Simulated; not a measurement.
# Ge6Mn6Sc, r2SCAN: a self-consistent calculation at fixed positions

Program: an electronic-structure code (development build), plane waves with its own PAW datasets. The cell is strained, with displaced atoms. It was generated, and needn't be a real material.

## Input

Lengths are in Å, energies in eV and positions fractional. Keys for the starting density, mixing and convergence are left out.

```yaml
crystal:
  lattice:
    - [5.082651, -0.003507, 0.004216]
    - [-2.544363, 4.383156, 0.009708]
    - [0.006597, 0.02135, 7.965894]
  atoms:
    - { symbol: Ge, position: [0.958298, 0.963441, 0.182903] }
    - { symbol: Ge, position: [0.061272, 0.020439, 0.812548] }
    - { symbol: Mn, position: [0.49328, 0.982332, 0.230655] }
    - { symbol: Mn, position: [0.520592, 0.524571, 0.278548] }
    - { symbol: Mn, position: [0.957522, 0.43507, 0.262419] }
    - { symbol: Mn, position: [0.013411, 0.507945, 0.734032] }
    - { symbol: Mn, position: [0.475436, 0.516015, 0.776126] }
    - { symbol: Mn, position: [0.503307, 0.051579, 0.756383] }
    - { symbol: Sc, position: [0.043029, 0.010924, 0.480065] }
    - { symbol: Ge, position: [0.35035, 0.676726, 0.969383] }
    - { symbol: Ge, position: [0.664632, 0.262169, 0.978213] }
    - { symbol: Ge, position: [0.327434, 0.690699, 0.51396] }
    - { symbol: Ge, position: [0.697996, 0.353667, 0.506114] }
kpoints:
  mp_grid: { grid: [4, 4, 3], shift: [0.0, 0.5, 0.0] }
magnetization:
  spin_polarized: false
scf:
  occupations: { method: fermi_dirac }
  lower_state_search: "off"
hamiltonian:
  pseudopotentials: { kind: paw }
  xc: r2scan
basis:
  ecutwfc: 500
```

## Result

- Free energy: -51376.5144 eV per cell, -3952.0396 eV per atom (its zero depends on the PAW datasets)
- Energy extrapolated to zero smearing: -51376.2236 eV per cell
- Valence electrons: 185
- k-points at the start of the run: 24
- Spin: not polarised

Electrons near each atom are the smooth valence density's integral over a sphere (radii in Å: Ge 1.40, Mn 1.40, Sc 1.40). The spheres may overlap, only waves up to 11 Å⁻¹ are summed, and the values aren't ionic charges.

| Atom | Electrons |
|---|---|
| Ge 1 | 13.32 |
| Ge 2 | 13.32 |
| Mn 3 | 15.02 |
| Mn 4 | 14.91 |
| Mn 5 | 14.98 |
| Mn 6 | 15.35 |
| Mn 7 | 15.45 |
| Mn 8 | 15.71 |
| Sc 9 | 9.78 |
| Ge 10 | 13.76 |
| Ge 11 | 13.67 |
| Ge 12 | 13.51 |
| Ge 13 | 13.59 |

Long-wave Fourier components of the smooth valence density, as its integral over the cell times exp(-iG·r), in electrons:

| h k l | d, Å | Re | Im |
|---|---|---|---|
| 0 0 1 | 7.966 | -0.27 | 4.97 |
| 1 -1 0 | 4.399 | -22.7 | 1.30 |
| 1 0 0 | 4.394 | -17.3 | -0.57 |
| 0 1 0 | 4.381 | -10.8 | -2.77 |
| 0 0 2 | 3.983 | -35.0 | 11.7 |
| 1 0 1 | 3.854 | 7.58 | -2.84 |
| 1 -1 -1 | 3.853 | -3.75 | 9.25 |
| 1 -1 1 | 3.849 | 4.85 | 0.66 |
| 0 1 1 | 3.848 | 13.1 | -5.30 |
| 1 0 -1 | 3.841 | -20.0 | 4.32 |
| 0 1 -1 | 3.830 | 7.15 | 2.43 |
| 1 0 2 | 2.957 | -0.38 | -8.13 |
| 0 1 2 | 2.955 | 1.55 | -5.29 |
| 1 -1 -2 | 2.954 | -9.72 | -7.85 |

This state isn't known to be the ground state.
